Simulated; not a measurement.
# Si2, r2SCAN: a self-consistent calculation at fixed positions

Program: an electronic-structure code (development build), plane waves with its own PAW datasets. The system is an isolated atom, molecule or cluster in a periodic box.

## Input

Lengths are in Å, energies in eV and positions fractional. Keys for the starting density, mixing and convergence are left out.

```yaml
crystal:
  lattice:
    - [11.486003, 0.0, 0.0]
    - [0.0, 9.676415, 0.0]
    - [0.0, 0.0, 13.668499]
  atoms:
    - { symbol: Si, position: [0.398503, 0.303289, 0.48593] }
    - { symbol: Si, position: [0.455452, 0.22476, 0.360039] }
kpoints:
  mp_grid: { grid: [1, 1, 1], shift: [0.0, 0.0, 0.0] }
magnetization:
  spin_polarized: false
scf:
  occupations: { method: fermi_dirac }
  lower_state_search: "off"
hamiltonian:
  pseudopotentials: { kind: paw }
  xc: r2scan
basis:
  ecutwfc: 500
```

## Result

- Free energy: -1271.3918 eV per cell, -635.6959 eV per atom (its zero depends on the PAW datasets)
- Energy extrapolated to zero smearing: -1271.2249 eV per cell
- Valence electrons: 8
- k-points at the start of the run: 1
- Spin: not polarised

Electrons near each atom are the smooth valence density's integral over a sphere (radii in Å: Si 1.40). The spheres may overlap, only waves up to 11 Å⁻¹ are summed, and the values aren't ionic charges.

| Atom | Electrons |
|---|---|
| Si 1 | 3.10 |
| Si 2 | 3.10 |

Long-wave Fourier components of the smooth valence density, as its integral over the cell times exp(-iG·r), in electrons:

| h k l | d, Å | Re | Im |
|---|---|---|---|
| 0 0 1 | 13.668 | -6.16 | -3.24 |
| 1 0 0 | 11.486 | -6.42 | -3.17 |
| 0 1 0 | 9.676 | -0.60 | -6.77 |
| 1 0 1 | 8.793 | 3.91 | 5.38 |
| 1 0 -1 | 8.793 | 5.81 | -0.15 |
| 0 1 1 | 7.898 | -2.07 | 4.95 |
| 0 1 -1 | 7.898 | 3.50 | 5.44 |
| 1 1 0 | 7.400 | -2.30 | 5.91 |
| 1 -1 0 | 7.400 | 3.04 | -4.99 |
| 0 0 2 | 6.834 | 2.54 | 3.69 |
| 1 1 1 | 6.508 | 4.05 | -3.53 |
| 1 1 -1 | 6.508 | -0.64 | -5.62 |
| 1 -1 1 | 6.508 | -5.10 | 3.05 |
| 1 -1 -1 | 6.508 | -0.27 | 4.24 |

This state isn't known to be the ground state.
